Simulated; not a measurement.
# Ba4MgBeCe2O12, r2SCAN: a self-consistent calculation at fixed positions

Program: an electronic-structure code (development build), plane waves with its own PAW datasets. The cell is a crystal's, with a point defect. It was generated, and needn't be a real material.

## Input

Lengths are in Å, energies in eV and positions fractional. Keys for the starting density, mixing and convergence are left out.

```yaml
crystal:
  lattice:
    - [-4.295862, -0.044234, 4.26246]
    - [4.302836, -0.010964, 4.269434]
    - [0.03327, 8.540964, -0.055198]
  atoms:
    - { symbol: Ba, position: [0.002543, 0.488703, 0.246258] }
    - { symbol: Ba, position: [0.502513, 0.006039, 0.747852] }
    - { symbol: Ba, position: [0.004209, 0.506451, 0.750104] }
    - { symbol: Ba, position: [0.490271, 0.003347, 0.244309] }
    - { symbol: Mg, position: [0.002779, 0.99988, 0.996095] }
    - { symbol: Be, position: [0.507169, 0.501889, 0.501545] }
    - { symbol: Ce, position: [0.000536, 0.995262, 0.498898], spin: 1.0 }
    - { symbol: Ce, position: [0.497307, 0.498931, 0.00305], spin: 1.0 }
    - { symbol: O, position: [0.250954, 0.750798, 0.498526] }
    - { symbol: O, position: [0.754412, 0.25109, 0.006135] }
    - { symbol: O, position: [0.003929, 0.007855, 0.249393] }
    - { symbol: O, position: [0.503604, 0.504896, 0.752844] }
    - { symbol: O, position: [0.248401, 0.757379, 0.001172] }
    - { symbol: O, position: [0.756567, 0.243599, 0.499533] }
    - { symbol: O, position: [0.001531, 0.999716, 0.745711] }
    - { symbol: O, position: [0.496677, 0.498572, 0.254203] }
    - { symbol: O, position: [0.254415, 0.253343, 0.998414] }
    - { symbol: O, position: [0.743742, 0.740762, 0.50076] }
    - { symbol: O, position: [0.255725, 0.246668, 0.505553] }
    - { symbol: O, position: [0.749701, 0.749195, 0.004963] }
kpoints:
  mp_grid: { grid: [3, 3, 2], shift: [0.5, 0.5, 0.5] }
magnetization:
  spin_polarized: true
scf:
  occupations: { method: fermi_dirac }
hamiltonian:
  pseudopotentials: { kind: paw }
  xc: r2scan
basis:
  ecutwfc: 500
```

## Result

- Free energy: -45900.0470 eV per cell, -2295.0023 eV per atom (its zero depends on the PAW datasets)
- Energy extrapolated to zero smearing: -45899.9208 eV per cell
- Valence electrons: 148
- k-points at the start of the run: 9
- Spin: collinear
- Total spin moment of the cell: about 3.9 μB

Electrons near each atom are the smooth valence density's integral over a sphere (radii in Å: Ba 1.40, Mg 1.40, Be 1.31, Ce 1.40, O 0.95). The spheres may overlap, only waves up to 11 Å⁻¹ are summed, and the values aren't ionic charges. The spin moments are the program's own, from other spheres that don't overlap.

| Atom | Electrons | Spin moment, μB |
|---|---|---|
| Ba 1 | 7.32 | -0.01 |
| Ba 2 | 7.32 | -0.01 |
| Ba 3 | 7.32 | -0.01 |
| Ba 4 | 7.32 | -0.01 |
| Mg 5 | 9.35 | 0.00 |
| Be 6 | 1.38 | -0.01 |
| Ce 7 | 9.94 | 0.10 |
| Ce 8 | 9.93 | 0.10 |
| O 9 | 5.59 | 0.34 |
| O 10 | 5.63 | 0.30 |
| O 11 | 5.63 | 0.33 |
| O 12 | 5.60 | 0.31 |
| O 13 | 5.63 | 0.28 |
| O 14 | 5.60 | 0.32 |
| O 15 | 5.65 | 0.28 |
| O 16 | 5.60 | 0.32 |
| O 17 | 5.66 | 0.27 |
| O 18 | 5.59 | 0.31 |
| O 19 | 5.59 | 0.33 |
| O 20 | 5.62 | 0.33 |

Long-wave Fourier components of the smooth valence density, as its integral over the cell times exp(-iG·r), in electrons:

| h k l | d, Å | Re | Im |
|---|---|---|---|
| 0 0 1 | 8.540 | 7.97 | -0.26 |
| 0 1 0 | 6.061 | 7.70 | -0.57 |
| 1 0 0 | 6.051 | 7.39 | -1.11 |
| 1 0 -1 | 4.972 | -6.31 | -0.59 |
| 0 1 -1 | 4.952 | -5.90 | -0.60 |
| 0 1 1 | 4.934 | -7.57 | 0.00 |
| 1 0 1 | 4.904 | -6.62 | -0.05 |
| 1 -1 0 | 4.299 | 22.3 | -0.55 |
| 0 0 2 | 4.270 | 22.2 | -1.47 |
| 1 1 0 | 4.266 | 22.3 | -0.91 |
| 1 -1 -1 | 3.852 | 6.26 | -0.53 |
| 1 1 -1 | 3.836 | 7.72 | 0.55 |
| 1 -1 1 | 3.828 | 7.10 | 0.29 |
| 1 1 1 | 3.796 | 5.75 | -0.13 |

This state isn't known to be the ground state. An open f shell has many self-consistent states, and a run often ends in a higher one.
